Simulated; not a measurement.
# H2TiPd2Cl4, PBE: a self-consistent calculation at fixed positions

Program: an electronic-structure code (development build), plane waves with its own PAW datasets. The cell is a stack of two films. It was generated, and needn't be a real material.

## Input

Lengths are in Å, energies in eV and positions fractional. Keys for the starting density, mixing and convergence are left out.

```yaml
crystal:
  lattice:
    - [3.500991, 0.066031, 0.056178]
    - [-0.027444, 3.215349, -0.060021]
    - [0.244332, -0.27363, 14.088592]
  atoms:
    - { symbol: H, position: [0.164324, 0.752716, 0.097067] }
    - { symbol: H, position: [0.6872, 0.240378, 0.097915] }
    - { symbol: Ti, position: [0.676384, 0.788719, 0.031976] }
    - { symbol: Pd, position: [0.215138, 0.189295, 0.921265] }
    - { symbol: Pd, position: [0.734611, 0.672744, 0.501776] }
    - { symbol: Cl, position: [0.390653, 0.687981, 0.194657] }
    - { symbol: Cl, position: [0.539017, 0.196403, 0.615632] }
    - { symbol: Cl, position: [0.893367, 0.189936, 0.398737] }
    - { symbol: Cl, position: [0.043556, 0.685173, 0.81378] }
kpoints:
  mp_grid: { grid: [5, 6, 2], shift: [0.5, 0.5, 0.5] }
magnetization:
  spin_polarized: false
scf:
  occupations: { method: gaussian, width: 0.0151 }
  lower_state_search: "off"
hamiltonian:
  pseudopotentials: { kind: paw }
  xc: pbe
basis:
  ecutwfc: 420
```

## Result

- Free energy: -20796.4087 eV per cell, -2310.7121 eV per atom (its zero depends on the PAW datasets)
- Energy extrapolated to zero smearing: -20796.4079 eV per cell
- Valence electrons: 78
- k-points at the start of the run: 30
- Spin: not polarised

Electrons near each atom are the smooth valence density's integral over a sphere (radii in Å: H 0.66, Ti 1.40, Pd 1.40, Cl 1.28). The spheres may overlap, only waves up to 11 Å⁻¹ are summed, and the values aren't ionic charges.

| Atom | Electrons |
|---|---|
| H 1 | 0.63 |
| H 2 | 0.69 |
| Ti 3 | 10.91 |
| Pd 4 | 17.38 |
| Pd 5 | 17.52 |
| Cl 6 | 6.19 |
| Cl 7 | 6.23 |
| Cl 8 | 6.38 |
| Cl 9 | 6.31 |

Long-wave Fourier components of the smooth valence density, as its integral over the cell times exp(-iG·r), in electrons:

| h k l | d, Å | Re | Im |
|---|---|---|---|
| 0 0 1 | 14.075 | 5.33 | 5.45 |
| 0 0 2 | 7.038 | 29.4 | 7.69 |
| 0 0 3 | 4.692 | -10.8 | 8.40 |
| 0 0 4 | 3.519 | 5.51 | 5.84 |
| 1 0 0 | 3.500 | -1.95 | 7.21 |
| 1 0 1 | 3.423 | 7.72 | -16.4 |
| 1 0 -1 | 3.370 | -5.49 | -24.4 |
| 0 1 0 | 3.213 | 0.54 | 6.47 |
| 1 0 2 | 3.176 | 8.17 | 29.1 |
| 0 1 -1 | 3.159 | 1.52 | -7.18 |
| 0 1 1 | 3.107 | 15.0 | -4.01 |
| 1 0 -2 | 3.093 | -13.2 | 0.80 |
| 0 1 -2 | 2.967 | -10.3 | 1.83 |
| 0 1 2 | 2.881 | 12.0 | 7.59 |

This state isn't known to be the ground state.
